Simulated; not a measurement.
# Ru2Na2O4, PBE: a self-consistent calculation at fixed positions

Program: an electronic-structure code (development build), plane waves with its own PAW datasets. The cell is strained, with displaced atoms. It was generated, and needn't be a real material.

## Input

Lengths are in Å, energies in eV and positions fractional. Keys for the starting density, mixing and convergence are left out.

```yaml
crystal:
  lattice:
    - [4.677125, 2.749544, 0.0482]
    - [-1.531186, 2.701298, -0.014343]
    - [1.615999, 0.919238, 5.708444]
  atoms:
    - { symbol: Ru, position: [0.00994, 0.511065, 0.500545] }
    - { symbol: Ru, position: [0.501436, 0.027383, 0.504956] }
    - { symbol: Na, position: [0.006592, 0.995215, 0.997019] }
    - { symbol: Na, position: [0.500624, 0.508891, 0.01308] }
    - { symbol: O, position: [0.241876, 0.510522, 0.71635] }
    - { symbol: O, position: [0.77765, 0.018477, 0.713819] }
    - { symbol: O, position: [0.232122, 0.0121, 0.293288] }
    - { symbol: O, position: [0.741336, 0.486478, 0.300148] }
kpoints:
  mp_grid: { grid: [4, 6, 3], shift: [0.0, 0.5, 0.5] }
magnetization:
  spin_polarized: false
scf:
  occupations: { method: fermi_dirac, width: 0.0764 }
  lower_state_search: "off"
hamiltonian:
  pseudopotentials: { kind: paw }
  xc: pbe
basis:
  ecutwfc: 420
```

## Result

- Free energy: -16998.0623 eV per cell, -2124.7578 eV per atom (its zero depends on the PAW datasets)
- Energy extrapolated to zero smearing: -16997.9662 eV per cell
- Valence electrons: 74
- k-points at the start of the run: 36
- Spin: not polarised

Electrons near each atom are the smooth valence density's integral over a sphere (radii in Å: Ru 1.40, Na 1.40, O 0.95). The spheres may overlap, only waves up to 11 Å⁻¹ are summed, and the values aren't ionic charges.

| Atom | Electrons |
|---|---|
| Ru 1 | 15.18 |
| Ru 2 | 15.00 |
| Na 3 | 8.42 |
| Na 4 | 8.36 |
| O 5 | 5.62 |
| O 6 | 5.60 |
| O 7 | 5.63 |
| O 8 | 5.62 |

Long-wave Fourier components of the smooth valence density, as the integral over the cell of the density times exp(-iG·r), in electrons:

| h k l | d, Å | Re | Im |
|---|---|---|---|
| 0 0 1 | 5.691 | -16.9 | 0.19 |
| 1 0 0 | 5.143 | 1.51 | -1.04 |
| 1 0 1 | 4.616 | -0.23 | 1.39 |
| 1 0 -1 | 3.326 | -0.27 | -1.15 |
| 0 1 0 | 3.105 | -0.11 | -1.39 |
| 1 0 2 | 2.913 | -1.22 | 1.11 |
| 0 0 2 | 2.846 | 16.0 | -0.33 |
| 0 1 -1 | 2.736 | 0.62 | 0.87 |
| 0 1 1 | 2.715 | -0.11 | 2.46 |
| 2 0 1 | 2.686 | -2.66 | 0.67 |
| 1 1 0 | 2.679 | -2.33 | 2.09 |
| 1 -1 0 | 2.637 | -3.85 | -1.52 |
| 1 1 1 | 2.586 | 13.0 | -2.61 |
| 2 0 0 | 2.571 | 13.3 | -2.12 |

This state isn't known to be the ground state.
